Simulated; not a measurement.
# F12Fe2Nb, PBE: a self-consistent calculation at fixed positions

Program: an electronic-structure code (development build), plane waves with its own PAW datasets. The cell is a crystal's, with a point defect. It was generated, and needn't be a real material.

## Input

Lengths are in Å, energies in eV and positions fractional. Keys for the starting density, mixing and convergence are left out.

```yaml
crystal:
  lattice:
    - [5.398781, 3.138234, -4.671357]
    - [-2.697581, 4.725047, 0.013896]
    - [2.695443, 1.587667, 4.679171]
  atoms:
    - { symbol: F, position: [0.041739, 0.208807, 0.314078] }
    - { symbol: F, position: [0.548656, 0.709205, 0.789148] }
    - { symbol: F, position: [0.250848, 0.595668, 0.505406] }
    - { symbol: F, position: [0.737604, 0.100113, 0.003681] }
    - { symbol: F, position: [0.448576, 0.211779, 0.733554] }
    - { symbol: F, position: [0.953599, 0.699668, 0.221943] }
    - { symbol: F, position: [0.454646, 0.276455, 0.18947] }
    - { symbol: F, position: [0.951548, 0.793835, 0.674777] }
    - { symbol: F, position: [0.253906, 0.925104, 0.996412] }
    - { symbol: F, position: [0.75929, 0.416317, 0.517765] }
    - { symbol: F, position: [0.048651, 0.300728, 0.783245] }
    - { symbol: F, position: [0.550087, 0.803595, 0.290397] }
    - { symbol: Fe, position: [0.004564, 0.005932, 0.002665], spin: -0.19 }
    - { symbol: Fe, position: [0.483995, 0.509091, 0.506252], spin: -1.0 }
    - { symbol: Nb, position: [0.512448, 0.005597, 0.998068], spin: 1.0 }
kpoints:
  mp_grid: { grid: [3, 4, 3], shift: [0.5, 0.5, 0.0] }
magnetization:
  spin_polarized: true
scf:
  occupations: { method: fermi_dirac }
  lower_state_search: "off"
hamiltonian:
  pseudopotentials: { kind: paw }
  xc: pbe
total_charge: 1
basis:
  ecutwfc: 420
```

## Result

- Free energy: -23211.0837 eV per cell, -1547.4056 eV per atom (its zero depends on the PAW datasets)
- Valence electrons: 128
- Spin: collinear
- Total spin moment of the cell: about -10.0 μB

Electrons near each atom are the smooth valence density's integral over a sphere (radii in Å: F 0.96, Fe 1.40, Nb 1.40). The spheres may overlap, only waves up to 11 Å⁻¹ are summed, and the values aren't ionic charges. The spin moments are the program's own, from other spheres that don't overlap.

| Atom | Electrons | Spin moment, μB |
|---|---|---|
| F 1 | 6.44 | -0.24 |
| F 2 | 6.70 | -0.07 |
| F 3 | 6.55 | -0.36 |
| F 4 | 6.74 | -0.03 |
| F 5 | 6.73 | -0.04 |
| F 6 | 6.44 | -0.22 |
| F 7 | 6.71 | -0.03 |
| F 8 | 6.40 | -0.35 |
| F 9 | 6.69 | -0.07 |
| F 10 | 6.45 | -0.40 |
| F 11 | 6.45 | -0.21 |
| F 12 | 6.70 | -0.05 |
| Fe 13 | 14.96 | -3.39 |
| Fe 14 | 15.22 | -3.69 |
| Nb 15 | 11.92 | -0.02 |

Long-wave Fourier components of the smooth valence density, as its integral over the cell times exp(-iG·r), in electrons:

| h k l | d, Å | Re | Im |
|---|---|---|---|
| 1 0 0 | 7.787 | -10.9 | -0.85 |
| 0 0 1 | 5.620 | 8.46 | 1.58 |
| 0 1 0 | 5.441 | 10.0 | -0.82 |
| 1 0 -1 | 4.676 | 11.1 | 2.31 |
| 1 1 0 | 4.471 | 13.9 | 0.17 |
| 1 -1 0 | 4.449 | 15.7 | 1.59 |
| 1 0 1 | 4.447 | 12.4 | -0.68 |
| 0 1 1 | 3.929 | 50.9 | -7.26 |
| 2 0 0 | 3.894 | 48.2 | 0.77 |
| 0 1 -1 | 3.890 | 48.8 | -2.44 |
| 1 -1 -1 | 3.555 | -8.32 | -4.68 |
| 1 1 -1 | 3.538 | -9.45 | -0.60 |
| 1 1 1 | 3.462 | -7.22 | 1.60 |
| 1 -1 1 | 3.425 | -8.44 | -2.16 |

This state isn't known to be the ground state.
